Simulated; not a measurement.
# As4Th2, r2SCAN: a self-consistent calculation at fixed positions

Program: an electronic-structure code (development build), plane waves with its own PAW datasets. The cell matches entry 9008345 of the Crystallography Open Database, at 1.006 times its volume per atom.

## Input

Lengths are in Å, energies in eV and positions fractional. Keys for the starting density, mixing and convergence are left out.

```yaml
crystal:
  lattice:
    - [4.09350241, 0.0, 0.0]
    - [0.0, 4.09350241, 0.0]
    - [0.0, 0.0, 8.59074478]
  atoms:
    - { symbol: As, position: [0.0, 0.0, 0.0] }
    - { symbol: As, position: [0.5, 0.5, 0.0] }
    - { symbol: As, position: [0.5, 0.0, 0.64] }
    - { symbol: As, position: [0.0, 0.5, 0.36] }
    - { symbol: Th, position: [0.5, 0.0, 0.28] }
    - { symbol: Th, position: [0.0, 0.5, 0.72] }
kpoints:
  mp_grid: { grid: [5, 5, 2], shift: [0.0, 0.0, 0.0] }
magnetization:
  spin_polarized: false
scf:
  occupations: { method: fermi_dirac, width: 0.0124 }
  lower_state_search: "off"
hamiltonian:
  pseudopotentials: { kind: paw }
  xc: r2scan
basis:
  ecutwfc: 500
```

## Result

- Free energy: -45954.6499 eV per cell, -7659.1083 eV per atom (its zero depends on the PAW datasets)
- Energy extrapolated to zero smearing: -45954.6477 eV per cell
- Valence electrons: 84
- k-points at the start of the run: 12
- Spin: not polarised

Electrons near each atom are the smooth valence density's integral over a sphere (radii in Å: As 1.40, Th 1.40). The spheres may overlap, only waves up to 11 Å⁻¹ are summed, and the values aren't ionic charges.

| Atom | Electrons |
|---|---|
| As 1 | 14.00 |
| As 2 | 14.00 |
| As 3 | 14.29 |
| As 4 | 14.29 |
| Th 5 | 8.52 |
| Th 6 | 8.52 |

Long-wave Fourier components of the smooth valence density, as its integral over the cell times exp(-iG·r), in electrons:

| h k l | d, Å | Re | Im |
|---|---|---|---|
| 0 0 1 | 8.591 | 6.35 | 0.00 |
| 0 0 2 | 4.295 | 7.36 | 0.00 |
| 0 1 1 | 3.695 | 0.00 | 7.03 |
| 0 1 -1 | 3.695 | 0.00 | -7.03 |
| 1 0 1 | 3.695 | 0.00 | -7.03 |
| 1 0 -1 | 3.695 | 0.00 | 7.03 |
| 0 1 2 | 2.963 | 0.00 | -17.1 |
| 0 1 -2 | 2.963 | 0.00 | 17.1 |
| 1 0 2 | 2.963 | 0.00 | 17.1 |
| 1 0 -2 | 2.963 | 0.00 | -17.1 |
| 1 1 0 | 2.894 | -7.07 | 0.00 |
| 1 -1 0 | 2.894 | -7.07 | 0.00 |
| 0 0 3 | 2.864 | 40.1 | 0.00 |
| 1 1 1 | 2.743 | 32.2 | 0.00 |

This state isn't known to be the ground state.
